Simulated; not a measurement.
# BaTe, a composed functional: a self-consistent calculation at fixed positions

Program: an electronic-structure code (development build), plane waves with its own PAW datasets. The cell matches entry 1010423 of the Crystallography Open Database, at 0.992 times its volume per atom.

## Input

Lengths are in Å, energies in eV and positions fractional. Keys for the starting density, mixing and convergence are left out.

```yaml
crystal:
  lattice:
    - [0.0, 3.40079314, 3.40079314]
    - [3.40079314, 0.0, 3.40079314]
    - [3.40079314, 3.40079314, 0.0]
  atoms:
    - { symbol: Ba, position: [0.0, 0.0, 0.0] }
    - { symbol: Te, position: [0.5, 0.5, 0.5] }
kpoints:
  mp_grid: { grid: [5, 5, 5], shift: [0.0, 0.0, 0.0] }
magnetization:
  spin_polarized: false
scf:
  occupations: { method: fermi_dirac, width: 0.037 }
  lower_state_search: "off"
hamiltonian:
  pseudopotentials: { kind: paw }
  xc: { exchange: { slater: 0.47, pbe: 0.53 }, correlation: pbesol }
basis:
  ecutwfc: 420
```

## Result

- Free energy: -12744.0187 eV per cell, -6372.0094 eV per atom (its zero depends on the PAW datasets)
- Energy extrapolated to zero smearing: -12744.0187 eV per cell
- Valence electrons: 26
- k-points at the start of the run: 10
- Spin: not polarised

Electrons near each atom are the smooth valence density's integral over a sphere (radii in Å: Ba 1.40, Te 1.40). The spheres may overlap, only waves up to 11 Å⁻¹ are summed, and the values aren't ionic charges.

| Atom | Electrons |
|---|---|
| Ba 1 | 7.37 |
| Te 2 | 14.23 |

Long-wave Fourier components of the smooth valence density, as its integral over the cell times exp(-iG·r), in electrons:

| h k l | d, Å | Re | Im |
|---|---|---|---|
| 0 1 0 | 3.927 | -6.48 | 0.00 |
| 1 0 0 | 3.927 | -6.48 | 0.00 |
| 1 1 1 | 3.927 | -6.48 | 0.00 |
| 0 0 1 | 3.927 | -6.48 | 0.00 |
| 0 1 1 | 3.401 | 14.7 | 0.00 |
| 1 0 1 | 3.401 | 14.7 | 0.00 |
| 1 1 0 | 3.401 | 14.7 | 0.00 |
| 1 1 2 | 2.405 | 9.50 | 0.00 |
| 1 -1 0 | 2.405 | 9.50 | 0.00 |
| 0 1 -1 | 2.405 | 9.50 | 0.00 |
| 1 0 -1 | 2.405 | 9.50 | 0.00 |
| 1 2 1 | 2.405 | 9.50 | 0.00 |
| 2 1 1 | 2.405 | 9.50 | 0.00 |
| 0 2 1 | 2.051 | -4.99 | 0.00 |

This state isn't known to be the ground state.
